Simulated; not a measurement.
# Br8PdHgCdRb2, r2SCAN: a self-consistent calculation at fixed positions

Program: an electronic-structure code (development build), plane waves with its own PAW datasets. The cell is a crystal's, with a point defect. It was generated, and needn't be a real material.

## Input

Lengths are in Å, energies in eV and positions fractional. Keys for the starting density, mixing and convergence are left out.

```yaml
crystal:
  lattice:
    - [5.792615, 3.390065, 0.073032]
    - [5.855731, -3.495468, 0.056646]
    - [3.255107, -0.052705, -9.702933]
  atoms:
    - { symbol: Br, position: [0.915955, 0.913349, 0.697886] }
    - { symbol: Br, position: [0.086387, 0.10726, 0.294926] }
    - { symbol: Pd, position: [0.020427, 0.984422, 0.990636] }
    - { symbol: Br, position: [0.340145, 0.338037, 0.497331] }
    - { symbol: Br, position: [0.672163, 0.649946, 0.506716] }
    - { symbol: Br, position: [0.888987, 0.365718, 0.857473] }
    - { symbol: Br, position: [0.629014, 0.125919, 0.126908] }
    - { symbol: Br, position: [0.113475, 0.619255, 0.141931] }
    - { symbol: Br, position: [0.387772, 0.890495, 0.857206] }
    - { symbol: Hg, position: [0.125503, 0.145607, 0.598747] }
    - { symbol: Cd, position: [0.866205, 0.857125, 0.412053] }
    - { symbol: Rb, position: [0.382173, 0.399049, 0.825929] }
    - { symbol: Rb, position: [0.59662, 0.593971, 0.169789] }
kpoints:
  mp_grid: { grid: [3, 3, 2], shift: [0.5, 0.5, 0.5] }
magnetization:
  spin_polarized: false
scf:
  occupations: { method: gaussian, width: 0.1282 }
  lower_state_search: "off"
hamiltonian:
  pseudopotentials: { kind: paw }
  xc: r2scan
basis:
  ecutwfc: 500
```

## Result

- Free energy: -57993.6507 eV per cell, -4461.0501 eV per atom (its zero depends on the PAW datasets)
- Energy extrapolated to zero smearing: -57993.6507 eV per cell
- Valence electrons: 132
- k-points at the start of the run: 9
- Spin: not polarised

Electrons near each atom are the smooth valence density's integral over a sphere (radii in Å: Br 1.40, Pd 1.40, Hg 1.40, Cd 1.40, Rb 1.40). The spheres may overlap, only waves up to 11 Å⁻¹ are summed, and the values aren't ionic charges.

| Atom | Electrons |
|---|---|
| Br 1 | 6.12 |
| Br 2 | 6.07 |
| Pd 3 | 17.40 |
| Br 4 | 6.26 |
| Br 5 | 6.27 |
| Br 6 | 6.17 |
| Br 7 | 6.14 |
| Br 8 | 6.16 |
| Br 9 | 6.21 |
| Hg 10 | 18.67 |
| Cd 11 | 18.73 |
| Rb 12 | 7.46 |
| Rb 13 | 7.47 |

Long-wave Fourier components of the smooth valence density, as its integral over the cell times exp(-iG·r), in electrons:

| h k l | d, Å | Re | Im |
|---|---|---|---|
| 0 0 1 | 9.739 | -6.84 | 2.59 |
| 0 1 0 | 5.890 | 29.3 | -0.31 |
| 1 0 0 | 5.807 | 33.1 | -1.42 |
| 1 1 1 | 5.615 | 39.0 | -0.72 |
| 1 1 0 | 5.542 | 12.4 | -0.31 |
| 0 1 1 | 5.462 | 12.6 | 2.76 |
| 1 0 1 | 5.372 | 9.31 | -1.61 |
| 0 0 2 | 4.869 | 19.0 | 0.31 |
| 0 1 -1 | 4.703 | -18.8 | -1.80 |
| 1 0 -1 | 4.676 | -21.4 | -4.63 |
| 1 1 2 | 4.387 | -12.1 | 2.05 |
| 1 1 -1 | 4.284 | 8.35 | -1.21 |
| 0 1 2 | 4.106 | 2.63 | 5.30 |
| 1 0 2 | 4.058 | 4.51 | 2.45 |

This state isn't known to be the ground state.
